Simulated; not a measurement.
# O6Ba2Co2, r2SCAN: a self-consistent calculation at fixed positions

Program: an electronic-structure code (development build), plane waves with its own PAW datasets. The cell is strained, with displaced atoms. It was generated, and needn't be a real material.

## Input

Lengths are in Å, energies in eV and positions fractional. Keys for the starting density, mixing and convergence are left out.

```yaml
crystal:
  lattice:
    - [2.685063, 4.698972, -0.074782]
    - [-2.787383, 4.758047, 0.023481]
    - [-0.084727, -0.025539, 4.93313]
  atoms:
    - { symbol: O, position: [0.830667, 0.790149, 0.273311] }
    - { symbol: O, position: [0.092378, 0.700403, 0.786008] }
    - { symbol: O, position: [0.317602, 0.846281, 0.226857] }
    - { symbol: O, position: [0.154492, 0.160587, 0.713335] }
    - { symbol: O, position: [0.814076, 0.321954, 0.278662] }
    - { symbol: O, position: [0.671362, 0.193013, 0.775243] }
    - { symbol: Ba, position: [0.326266, 0.369135, 0.228432] }
    - { symbol: Ba, position: [0.694235, 0.672759, 0.73589] }
    - { symbol: Co, position: [0.055509, 0.997624, 0.952527] }
    - { symbol: Co, position: [0.008928, 0.974043, 0.48872] }
kpoints:
  mp_grid: { grid: [4, 4, 4], shift: [0.5, 0.5, 0.0] }
magnetization:
  spin_polarized: false
scf:
  occupations: { method: fermi_dirac }
  lower_state_search: "off"
hamiltonian:
  pseudopotentials: { kind: paw }
  xc: r2scan
basis:
  ecutwfc: 500
```

## Result

- Free energy: -25603.6068 eV per cell, -2560.3607 eV per atom (its zero depends on the PAW datasets)
- Energy extrapolated to zero smearing: -25603.4454 eV per cell
- Valence electrons: 90
- k-points at the start of the run: 32
- Spin: not polarised

Electrons near each atom are the smooth valence density's integral over a sphere (radii in Å: O 0.95, Ba 1.40, Co 1.39). The spheres may overlap, only waves up to 11 Å⁻¹ are summed, and the values aren't ionic charges.

| Atom | Electrons |
|---|---|
| O 1 | 5.57 |
| O 2 | 5.77 |
| O 3 | 5.66 |
| O 4 | 5.72 |
| O 5 | 5.56 |
| O 6 | 5.56 |
| Ba 7 | 7.45 |
| Ba 8 | 7.51 |
| Co 9 | 18.22 |
| Co 10 | 17.41 |

Long-wave Fourier components of the smooth valence density, as its integral over the cell times exp(-iG·r), in electrons:

| h k l | d, Å | Re | Im |
|---|---|---|---|
| 0 0 1 | 4.931 | -0.50 | 3.14 |
| 0 1 0 | 4.780 | 27.2 | 3.91 |
| 1 1 0 | 4.728 | 27.4 | -2.62 |
| 1 0 0 | 4.690 | 30.8 | -3.22 |
| 0 1 1 | 3.476 | 0.64 | 3.99 |
| 1 0 -1 | 3.461 | -2.40 | -10.8 |
| 1 1 -1 | 3.432 | 0.02 | -4.22 |
| 1 1 1 | 3.393 | 0.72 | -0.70 |
| 0 1 -1 | 3.389 | -2.14 | -5.52 |
| 1 0 1 | 3.339 | -2.36 | -0.26 |
| 1 2 0 | 2.757 | 20.2 | -8.35 |
| 1 -1 0 | 2.735 | 20.6 | -11.5 |
| 2 1 0 | 2.705 | 17.0 | -5.82 |
| 0 0 2 | 2.465 | -5.70 | 9.45 |

This state isn't known to be the ground state.
